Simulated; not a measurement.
# HTiCu2, HSE06: a self-consistent calculation at fixed positions

Program: an electronic-structure code (development build), plane waves with its own PAW datasets. The cell is a known structure type with other elements put in, then strained and with its atoms displaced. It was generated, and needn't be a real material.

## Input

Lengths are in Å, energies in eV and positions fractional. Keys for the starting density, mixing and convergence are left out.

```yaml
crystal:
  lattice:
    - [0.003636, 3.010464, 2.948868]
    - [2.867039, -0.012692, 2.965196]
    - [2.869996, 3.029749, -0.015649]
  atoms:
    - { symbol: H, position: [0.929279, 0.989986, 0.091413], spin: 0.0 }
    - { symbol: Ti, position: [0.458742, 0.473781, 0.526496], spin: 1.0 }
    - { symbol: Cu, position: [0.188042, 0.32797, 0.244117], spin: 1.0 }
    - { symbol: Cu, position: [0.608589, 0.824066, 0.789231], spin: 1.0 }
kpoints:
  mp_grid: { grid: [5, 5, 5], shift: [0, 0, 0] }
magnetization:
  spin_polarized: true
scf:
  occupations: { method: fermi_dirac }
hamiltonian:
  pseudopotentials: { kind: paw }
  xc: hse06
basis:
  ecutwfc: 420
```

## Result

- Free energy: -15759.8879 eV per cell, -3939.9720 eV per atom (its zero depends on the PAW datasets)
- Energy extrapolated to zero smearing: -15759.8643 eV per cell
- Valence electrons: 51
- k-points at the start of the run: 63
- Spin: collinear
- Total spin moment of the cell: about 1.0 μB

Electrons near each atom are the smooth valence density's integral over a sphere (radii in Å: H 0.66, Ti 1.40, Cu 1.40). The spheres may overlap, only waves up to 11 Å⁻¹ are summed, and the values aren't ionic charges. The spin moments are the program's own, from other spheres that don't overlap.

| Atom | Electrons | Spin moment, μB |
|---|---|---|
| H 1 | 0.45 | -0.05 |
| Ti 2 | 10.94 | 0.66 |
| Cu 3 | 18.68 | 0.00 |
| Cu 4 | 18.70 | 0.00 |

Long-wave Fourier components of the smooth valence density, as its integral over the cell times exp(-iG·r), in electrons:

| h k l | d, Å | Re | Im |
|---|---|---|---|
| 0 0 1 | 3.421 | -2.91 | 0.49 |
| 0 1 0 | 3.416 | -7.47 | -1.13 |
| 1 1 1 | 3.398 | -3.26 | -1.85 |
| 1 0 0 | 3.392 | -13.1 | -6.25 |
| 1 0 1 | 3.026 | -17.2 | -14.3 |
| 1 1 0 | 2.965 | -20.7 | -1.26 |
| 0 1 1 | 2.867 | -16.2 | 15.3 |
| 0 1 -1 | 2.129 | 27.2 | -6.70 |
| 2 1 1 | 2.107 | 21.8 | 16.8 |
| 1 1 2 | 2.083 | 28.8 | -0.89 |
| 1 -1 0 | 2.079 | 15.4 | 21.1 |
| 1 2 1 | 2.061 | 26.0 | -7.42 |
| 1 0 -1 | 2.061 | 20.6 | 17.0 |
| 1 0 2 | 1.819 | -4.65 | -0.13 |

This state isn't known to be the ground state.
